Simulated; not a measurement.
# CdPr, r2SCAN: a self-consistent calculation at fixed positions

Program: an electronic-structure code (development build), plane waves with its own PAW datasets. The cell is a known structure type with other elements put in, at an estimated volume. It was generated, and needn't be a real material.

## Input

Lengths are in Å, energies in eV and positions fractional. Keys for the starting density, mixing and convergence are left out.

```yaml
crystal:
  lattice:
    - [3.819322, 0.0, 0.0]
    - [0.0, 3.819322, 0.0]
    - [0.0, 0.0, 3.819322]
  atoms:
    - { symbol: Cd, position: [0.0, 0.0, 0.0] }
    - { symbol: Pr, position: [0.5, 0.5, 0.5] }
kpoints:
  mp_grid: { grid: [5, 5, 5], shift: [0.0, 0.0, 0.0] }
magnetization:
  spin_polarized: false
scf:
  occupations: { method: fermi_dirac }
  lower_state_search: "off"
hamiltonian:
  pseudopotentials: { kind: paw }
  xc: r2scan
basis:
  ecutwfc: 500
```

## Result

- Free energy: -15216.0110 eV per cell, -7608.0055 eV per atom (its zero depends on the PAW datasets)
- Energy extrapolated to zero smearing: -15215.8432 eV per cell
- Valence electrons: 33
- k-points at the start of the run: 10
- Spin: not polarised

Electrons near each atom are the smooth valence density's integral over a sphere (radii in Å: Cd 1.40, Pr 1.40). The spheres may overlap, only waves up to 11 Å⁻¹ are summed, and the values aren't ionic charges.

| Atom | Electrons |
|---|---|
| Cd 1 | 18.83 |
| Pr 2 | 10.39 |

Long-wave Fourier components of the smooth valence density, as the integral over the cell of the density times exp(-iG·r), in electrons:

| h k l | d, Å | Re | Im |
|---|---|---|---|
| 0 0 1 | 3.819 | 8.10 | 0.00 |
| 0 1 0 | 3.819 | 8.10 | 0.00 |
| 1 0 0 | 3.819 | 8.10 | 0.00 |
| 0 1 1 | 2.701 | 17.2 | 0.00 |
| 0 1 -1 | 2.701 | 17.2 | 0.00 |
| 1 0 1 | 2.701 | 17.2 | 0.00 |
| 1 0 -1 | 2.701 | 17.2 | 0.00 |
| 1 1 0 | 2.701 | 17.2 | 0.00 |
| 1 -1 0 | 2.701 | 17.2 | 0.00 |
| 1 1 1 | 2.205 | 6.96 | 0.00 |
| 1 1 -1 | 2.205 | 6.96 | 0.00 |
| 1 -1 1 | 2.205 | 6.96 | 0.00 |
| 1 -1 -1 | 2.205 | 6.96 | 0.00 |
| 0 0 2 | 1.910 | 10.8 | 0.00 |

A later search on this cell and these settings reached a state 11 meV per atom lower, so the state above isn't the ground state. Spin polarisation was switched off, and a magnetic state may lie much lower.
